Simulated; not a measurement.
# Ag2AsKO4, r2SCAN0: a self-consistent calculation at fixed positions

Program: an electronic-structure code (development build), plane waves with its own PAW datasets. The cell is strained, with displaced atoms. It was generated, and needn't be a real material.

## Input

Lengths are in Å, energies in eV and positions fractional. Keys for the starting density, mixing and convergence are left out.

```yaml
crystal:
  lattice:
    - [-2.903502, 2.956751, 3.523777]
    - [3.049882, -2.957289, 3.646249]
    - [2.884643, 2.938429, -3.524225]
  atoms:
    - { symbol: Ag, position: [0.292664, 0.763484, 0.493183] }
    - { symbol: Ag, position: [0.715227, 0.207723, 0.478581] }
    - { symbol: As, position: [0.023426, 0.005861, 0.033175] }
    - { symbol: K, position: [0.513566, 0.48806, 0.026417] }
    - { symbol: O, position: [0.063681, 0.710994, 0.072314] }
    - { symbol: O, position: [0.33368, 0.339617, 0.345627] }
    - { symbol: O, position: [0.695821, 0.03407, 0.97937] }
    - { symbol: O, position: [0.002671, 0.990632, 0.666664] }
kpoints:
  mp_grid: { grid: [3, 2, 3], shift: [0, 0, 0] }
magnetization:
  spin_polarized: false
scf:
  occupations: { method: fermi_dirac, width: 0.0104 }
hamiltonian:
  pseudopotentials: { kind: paw }
  xc: r2scan0
basis:
  ecutwfc: 500
```

## Result

The hybrid ran on the mesh above. Its free energy and density were then corrected to a 4×4×4 mesh, by adding the change that an r2SCAN run showed between the two meshes.

- Free energy: -23882.7531 eV per cell, -2985.3441 eV per atom (its zero depends on the PAW datasets)
- Valence electrons: 86
- k-points at the start of the run: 10
- Spin: not polarised

Electrons near each atom are the smooth valence density's integral over a sphere (radii in Å: Ag 1.40, As 1.40, K 1.40, O 0.95). The spheres may overlap, only waves up to 11 Å⁻¹ are summed, and the values aren't ionic charges.

| Atom | Electrons |
|---|---|
| Ag 1 | 18.26 |
| Ag 2 | 17.94 |
| As 3 | 15.51 |
| K 4 | 7.86 |
| O 5 | 5.74 |
| O 6 | 5.72 |
| O 7 | 5.75 |
| O 8 | 5.62 |

Long-wave Fourier components of the smooth valence density, as its integral over the cell times exp(-iG·r), in electrons:

| h k l | d, Å | Re | Im |
|---|---|---|---|
| 0 1 0 | 4.664 | 17.3 | -0.62 |
| 1 0 0 | 4.553 | 3.44 | -2.76 |
| 0 1 -1 | 4.552 | 5.75 | -1.96 |
| 1 0 -1 | 4.479 | 18.1 | 0.80 |
| 1 -1 0 | 4.194 | -7.70 | 1.26 |
| 0 0 1 | 4.168 | -8.27 | -7.49 |
| 1 1 -1 | 3.583 | -15.9 | 2.64 |
| 1 -1 -1 | 2.965 | 31.5 | -4.52 |
| 1 -1 1 | 2.947 | 27.8 | -3.57 |
| 0 2 -1 | 2.764 | 33.6 | -8.59 |
| 1 1 0 | 2.756 | 37.8 | 12.1 |
| 2 0 -1 | 2.686 | 30.8 | -14.6 |
| 1 1 -2 | 2.679 | 34.6 | 12.2 |
| 1 -2 0 | 2.521 | -1.31 | 9.44 |

This state isn't known to be the ground state.
